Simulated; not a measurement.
# Mg3SiO, PBE: a self-consistent calculation at fixed positions

Program: an electronic-structure code (development build), plane waves with its own PAW datasets. The cell is a known structure type with other elements put in, then strained and with its atoms displaced. It was generated, and needn't be a real material.

## Input

Lengths are in Å, energies in eV and positions fractional. Keys for the starting density, mixing and convergence are left out.

```yaml
crystal:
  lattice:
    - [4.320862, 0.05656, 0.020249]
    - [0.05656, 4.322907, 0.024346]
    - [0.020249, 0.024346, 4.323109]
  atoms:
    - { symbol: Mg, position: [0.542644, 0.004791, 0.986068] }
    - { symbol: Mg, position: [0.995414, 0.522652, 0.984989] }
    - { symbol: Mg, position: [0.95611, 0.998554, 0.552126] }
    - { symbol: Si, position: [0.530891, 0.45678, 0.530651] }
    - { symbol: O, position: [0.010631, 0.981199, 0.047407] }
kpoints:
  mp_grid: { grid: [4, 4, 4], shift: [0.0, 0.5, 0.5] }
magnetization:
  spin_polarized: false
scf:
  occupations: { method: fermi_dirac }
  lower_state_search: "off"
hamiltonian:
  pseudopotentials: { kind: paw }
  xc: pbe
basis:
  ecutwfc: 420
```

## Result

- Free energy: -6976.4765 eV per cell, -1395.2953 eV per atom (its zero depends on the PAW datasets)
- Energy extrapolated to zero smearing: -6976.4683 eV per cell
- Valence electrons: 40
- k-points at the start of the run: 32
- Spin: not polarised

Electrons near each atom are the smooth valence density's integral over a sphere (radii in Å: Mg 1.40, Si 1.40, O 0.95). The spheres may overlap, only waves up to 11 Å⁻¹ are summed, and the values aren't ionic charges.

| Atom | Electrons |
|---|---|
| Mg 1 | 9.14 |
| Mg 2 | 9.13 |
| Mg 3 | 9.12 |
| Si 4 | 3.22 |
| O 5 | 5.71 |

Long-wave Fourier components of the smooth valence density, as its integral over the cell times exp(-iG·r), in electrons:

| h k l | d, Å | Re | Im |
|---|---|---|---|
| 0 0 1 | 4.323 | 11.2 | 3.08 |
| 0 1 0 | 4.322 | 11.2 | 0.96 |
| 1 0 0 | 4.320 | 11.1 | 4.79 |
| 1 1 0 | 3.096 | -1.27 | 5.32 |
| 0 1 1 | 3.073 | -1.10 | 2.28 |
| 1 0 1 | 3.070 | -1.73 | 0.41 |
| 1 0 -1 | 3.042 | 0.19 | -0.98 |
| 0 1 -1 | 3.039 | -1.41 | 0.86 |
| 1 -1 0 | 3.016 | -1.61 | 0.98 |
| 1 1 1 | 2.534 | -16.1 | 0.83 |
| 1 1 -1 | 2.500 | -14.4 | 1.34 |
| 1 -1 -1 | 2.475 | -14.4 | -1.49 |
| 1 -1 1 | 2.472 | -15.9 | -1.97 |
| 0 0 2 | 2.161 | 19.5 | -3.42 |

This state isn't known to be the ground state.
